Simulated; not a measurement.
# Hg2Lu2, a composed functional: a self-consistent calculation at fixed positions

Program: an electronic-structure code (development build), plane waves with its own PAW datasets. The cell is strained, with displaced atoms. It was generated, and needn't be a real material.

## Input

Lengths are in Å, energies in eV and positions fractional. Keys for the starting density, mixing and convergence are left out.

```yaml
crystal:
  lattice:
    - [3.6255, -0.026681, -3.607138]
    - [-0.005229, 3.620216, 0.021452]
    - [3.635372, 0.016223, 3.61701]
  atoms:
    - { symbol: Hg, position: [0.03188, 0.985282, 0.992375] }
    - { symbol: Hg, position: [0.486253, 0.078359, 0.531285] }
    - { symbol: Lu, position: [0.975937, 0.433623, 0.46231] }
    - { symbol: Lu, position: [0.55534, 0.489208, 0.042074] }
kpoints:
  mp_grid: { grid: [4, 5, 4], shift: [0.5, 0.5, 0.0] }
magnetization:
  spin_polarized: false
scf:
  occupations: { method: fermi_dirac }
  lower_state_search: "off"
hamiltonian:
  pseudopotentials: { kind: paw }
  xc: { exchange: { rpbe: 0.81, rpw86: 0.19 }, correlation: lyp }
basis:
  ecutwfc: 420
```

## Result

- Free energy: -57141.7775 eV per cell, -14285.4444 eV per atom (its zero depends on the PAW datasets)
- Energy extrapolated to zero smearing: -57141.7316 eV per cell
- Valence electrons: 90
- k-points at the start of the run: 40
- Spin: not polarised

Electrons near each atom are the smooth valence density's integral over a sphere (radii in Å: Hg 1.40, Lu 1.40). The spheres may overlap, only waves up to 11 Å⁻¹ are summed, and the values aren't ionic charges.

| Atom | Electrons |
|---|---|
| Hg 1 | 18.76 |
| Hg 2 | 18.78 |
| Lu 3 | 22.90 |
| Lu 4 | 22.86 |

Long-wave Fourier components of the smooth valence density, as its integral over the cell times exp(-iG·r), in electrons:

| h k l | d, Å | Re | Im |
|---|---|---|---|
| 0 0 1 | 5.128 | 0.16 | -6.55 |
| 1 0 0 | 5.114 | 0.78 | 5.74 |
| 1 0 1 | 3.630 | -4.45 | -0.06 |
| 0 1 0 | 3.620 | -9.18 | -14.4 |
| 1 0 -1 | 3.612 | -9.95 | 3.68 |
| 1 -1 0 | 2.969 | 0.65 | -12.7 |
| 0 1 1 | 2.966 | -0.47 | 23.3 |
| 0 1 -1 | 2.949 | 1.19 | 1.70 |
| 1 1 0 | 2.940 | 2.95 | -10.2 |
| 1 -1 -1 | 2.572 | 46.8 | -5.88 |
| 1 -1 1 | 2.567 | 47.9 | -8.78 |
| 0 0 2 | 2.564 | 47.7 | -3.82 |
| 1 1 1 | 2.560 | 43.4 | -3.57 |
| 2 0 0 | 2.557 | 47.0 | -7.64 |

This state isn't known to be the ground state.
